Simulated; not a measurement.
# Ce4Hg8, a composed functional +U: a self-consistent calculation at fixed positions

Program: an electronic-structure code (development build), plane waves with its own PAW datasets. The cell is a slab in vacuum. It was generated, and needn't be a real material.

## Input

Lengths are in Å, energies in eV and positions fractional. Keys for the starting density, mixing and convergence are left out.

```yaml
crystal:
  lattice:
    - [6.141067, 0.0, 0.0]
    - [2.023555, -4.602302, 0.0]
    - [0.0, 0.0, 26.21072481]
  atoms:
    - { symbol: Ce, position: [0.199905, 0.887309, 0.34155714] }
    - { symbol: Ce, position: [0.61363, 0.695958, 0.44860114] }
    - { symbol: Ce, position: [0.996386, 0.520569, 0.55284168] }
    - { symbol: Ce, position: [0.406129, 0.314603, 0.65513924] }
    - { symbol: Hg, position: [0.79648, 0.601977, 0.32429473] }
    - { symbol: Hg, position: [0.203692, 0.403937, 0.4291271] }
    - { symbol: Hg, position: [0.608378, 0.195887, 0.53355412] }
    - { symbol: Hg, position: [0.014984, 0.008271, 0.64021173] }
    - { symbol: Hg, position: [0.602461, 0.203986, 0.35872947] }
    - { symbol: Hg, position: [0.009507, 0.004739, 0.46211428] }
    - { symbol: Hg, position: [0.41157, 0.792782, 0.56974931] }
    - { symbol: Hg, position: [0.818582, 0.596715, 0.67570527] }
kpoints:
  mp_grid: { grid: [3, 4, 1], shift: [0.5, 0.0, 0.0] }
magnetization:
  spin_polarized: false
scf:
  occupations: { method: fermi_dirac, width: 0.1425 }
hamiltonian:
  pseudopotentials: { kind: paw }
  xc: { exchange: r2scan, correlation: pbe }
  hubbard:
    projectors: all-electron-ortho-atomic
    sites: [{ species: Ce, l: f, u_eff: 2.18 }]
efield:
  axis: 3
  dipole_correction: true
basis:
  ecutwfc: 500
```

## Result

- Free energy: -136961.7676 eV per cell, -11413.4806 eV per atom (its zero depends on the PAW datasets)
- Energy extrapolated to zero smearing: -136961.1319 eV per cell
- Valence electrons: 208
- k-points at the start of the run: 7
- Spin: not polarised

Electrons near each atom are the smooth valence density's integral over a sphere (radii in Å: Ce 1.40, Hg 1.40). The spheres may overlap, only waves up to 11 Å⁻¹ are summed, and the values aren't ionic charges.

| Atom | Electrons |
|---|---|
| Ce 1 | 9.23 |
| Ce 2 | 9.25 |
| Ce 3 | 9.26 |
| Ce 4 | 9.23 |
| Hg 5 | 18.61 |
| Hg 6 | 18.67 |
| Hg 7 | 18.67 |
| Hg 8 | 18.65 |
| Hg 9 | 18.65 |
| Hg 10 | 18.67 |
| Hg 11 | 18.68 |
| Hg 12 | 18.60 |

Eigenvalues of the Hubbard occupation matrices (for one spin):

- Ce 1 4f: 0.01 0.01 0.01 0.01 0.01 0.01 0.53
- Ce 2 4f: 0.01 0.01 0.01 0.01 0.02 0.02 0.45
- Ce 3 4f: 0.01 0.01 0.01 0.01 0.02 0.02 0.45
- Ce 4 4f: 0.01 0.01 0.01 0.01 0.01 0.01 0.52

Long-wave Fourier components of the smooth valence density, as its integral over the cell times exp(-iG·r), in electrons:

| h k l | d, Å | Re | Im |
|---|---|---|---|
| 0 0 1 | 26.211 | -153 | -0.77 |
| 0 0 2 | 13.105 | 38.1 | 0.74 |
| 0 0 3 | 8.737 | 40.7 | -0.17 |
| 0 0 4 | 6.553 | -36.8 | 0.02 |
| 1 0 0 | 5.622 | 7.37 | 18.2 |
| 1 0 1 | 5.497 | 1.20 | 2.66 |
| 1 0 -1 | 5.497 | -5.05 | -12.4 |
| 0 0 5 | 5.242 | -11.5 | -0.68 |
| 1 0 2 | 5.166 | -9.59 | -22.2 |
| 1 0 -2 | 5.166 | -5.89 | -14.7 |
| 1 0 3 | 4.728 | 4.91 | 7.99 |
| 1 0 -3 | 4.728 | 14.3 | 34.6 |
| 0 1 0 | 4.602 | -0.29 | -0.61 |
| 1 1 0 | 4.577 | 2.87 | 0.61 |

This state isn't known to be the ground state.
